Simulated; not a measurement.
# V2Cl2O2, a composed functional: a self-consistent calculation at fixed positions

Program: an electronic-structure code (development build), plane waves with its own PAW datasets. The cell is strained, with displaced atoms. It was generated, and needn't be a real material.

## Input

Lengths are in Å, energies in eV and positions fractional. Keys for the starting density, mixing and convergence are left out.

```yaml
crystal:
  lattice:
    - [3.743045, -0.068622, 0.087756]
    - [-0.059908, 3.185447, 0.002372]
    - [0.183637, 0.005685, 8.017975]
  atoms:
    - { symbol: V, position: [0.008214, 0.500365, 0.110539], spin: 2.0 }
    - { symbol: V, position: [0.501587, 0.005789, 0.889263], spin: 2.0 }
    - { symbol: Cl, position: [0.967067, 0.956198, 0.341755] }
    - { symbol: Cl, position: [0.499028, 0.468841, 0.685907] }
    - { symbol: O, position: [0.040394, 0.040802, 0.938128] }
    - { symbol: O, position: [0.489946, 0.494515, 0.038899] }
kpoints:
  mp_grid: { grid: [3, 3, 1], shift: [0, 0, 0] }
magnetization:
  spin_polarized: true
scf:
  occupations: { method: fermi_dirac }
hamiltonian:
  pseudopotentials: { kind: paw }
  xc:
    exchange: pbe
    correlation: pbe
    exx: { coeff: 0.126, omega: 0.106 }
basis:
  ecutwfc: 420
```

## Result

The hybrid ran on the mesh above. Its free energy and density were then corrected to a 5×6×3 mesh, by adding the change that a PBE run showed between the two meshes.

- Free energy: -9123.7995 eV per cell, -1520.6332 eV per atom (its zero depends on the PAW datasets)
- Valence electrons: 52
- k-points at the start of the run: 5
- Spin: collinear
- Total spin moment of the cell: about 4.0 μB

Electrons near each atom are the smooth valence density's integral over a sphere (radii in Å: V 1.40, Cl 1.28, O 0.95). The spheres may overlap, only waves up to 11 Å⁻¹ are summed, and the values aren't ionic charges. The spin moments are the program's own, from other spheres that don't overlap.

| Atom | Electrons | Spin moment, μB |
|---|---|---|
| V 1 | 12.58 | 1.49 |
| V 2 | 13.27 | 1.32 |
| Cl 3 | 6.25 | 0.00 |
| Cl 4 | 6.36 | 0.01 |
| O 5 | 5.85 | 0.00 |
| O 6 | 5.86 | 0.01 |

Long-wave Fourier components of the smooth valence density, as its integral over the cell times exp(-iG·r), in electrons:

| h k l | d, Å | Re | Im |
|---|---|---|---|
| 0 0 1 | 8.011 | 23.3 | 1.35 |
| 0 0 2 | 4.006 | 6.42 | 2.18 |
| 1 0 0 | 3.738 | -0.31 | -1.12 |
| 1 0 1 | 3.449 | -0.18 | -18.0 |
| 1 0 -1 | 3.329 | -1.69 | 13.3 |
| 0 1 0 | 3.184 | -0.21 | -1.35 |
| 0 1 1 | 2.962 | 1.22 | 5.52 |
| 0 1 -1 | 2.956 | -2.81 | -8.83 |
| 1 0 2 | 2.799 | -0.31 | -6.92 |
| 1 0 -2 | 2.672 | 0.46 | 4.33 |
| 0 0 3 | 2.671 | 2.87 | -0.48 |
| 0 1 2 | 2.496 | -0.15 | 21.7 |
| 0 1 -2 | 2.489 | 0.04 | -23.3 |
| 1 -1 0 | 2.470 | -1.48 | -0.41 |

This state isn't known to be the ground state.
